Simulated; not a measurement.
# Eu2N2, r2SCAN: a self-consistent calculation at fixed positions

Program: an electronic-structure code (development build), plane waves with its own PAW datasets. The cell is strained, with displaced atoms. It was generated, and needn't be a real material.

## Input

Lengths are in Å, energies in eV and positions fractional. Keys for the starting density, mixing and convergence are left out.

```yaml
crystal:
  lattice:
    - [-2.555909, 4.836332, 2.255026]
    - [2.650971, -0.05787, 2.465827]
    - [2.711949, 2.55561, -0.118848]
  atoms:
    - { symbol: Eu, position: [9.6e-05, 0.974062, 0.034183], spin: 7.0 }
    - { symbol: Eu, position: [0.500276, 0.534114, 0.982416], spin: 7.0 }
    - { symbol: "N", position: [0.239456, 0.776448, 0.487445] }
    - { symbol: "N", position: [0.746117, 0.237317, 0.506519] }
kpoints:
  mp_grid: { grid: [3, 6, 6], shift: [0.5, 0.0, 0.5] }
magnetization:
  spin_polarized: true
scf:
  occupations: { method: fermi_dirac, width: 0.1054 }
hamiltonian:
  pseudopotentials: { kind: paw }
  xc: r2scan
basis:
  ecutwfc: 500
```

## Result

- Free energy: -18334.2207 eV per cell, -4583.5552 eV per atom (its zero depends on the PAW datasets)
- Energy extrapolated to zero smearing: -18334.1379 eV per cell
- Valence electrons: 44
- k-points at the start of the run: 54
- Spin: collinear
- Total spin moment of the cell: about 12.0 μB

Electrons near each atom are the smooth valence density's integral over a sphere (radii in Å: Eu 1.40, N 1.02). The spheres may overlap, only waves up to 11 Å⁻¹ are summed, and the values aren't ionic charges. The spin moments are the program's own, from other spheres that don't overlap.

| Atom | Electrons | Spin moment, μB |
|---|---|---|
| Eu 1 | 14.84 | 6.15 |
| Eu 2 | 14.83 | 6.18 |
| N 3 | 4.77 | -0.43 |
| N 4 | 4.78 | -0.43 |

Long-wave Fourier components of the smooth valence density, as its integral over the cell times exp(-iG·r), in electrons:

| h k l | d, Å | Re | Im |
|---|---|---|---|
| 1 0 0 | 5.609 | 0.20 | 0.02 |
| 0 1 1 | 3.167 | -0.44 | 0.54 |
| 1 0 1 | 3.134 | -0.77 | -3.26 |
| 0 0 1 | 3.069 | 12.2 | -1.15 |
| 0 1 0 | 3.058 | 0.99 | 3.63 |
| 1 -1 0 | 2.977 | 11.9 | -0.15 |
| 1 1 1 | 2.873 | 11.7 | -1.61 |
| 2 0 0 | 2.805 | 11.6 | -0.64 |
| 1 -1 -1 | 2.656 | 23.4 | 1.75 |
| 2 0 1 | 2.492 | 21.6 | -0.20 |
| 1 1 0 | 2.465 | 21.3 | -0.40 |
| 1 0 -1 | 2.397 | 0.08 | 2.48 |
| 2 -1 0 | 2.342 | -0.79 | -2.89 |
| 2 1 1 | 2.202 | 0.12 | 0.38 |

This state isn't known to be the ground state.
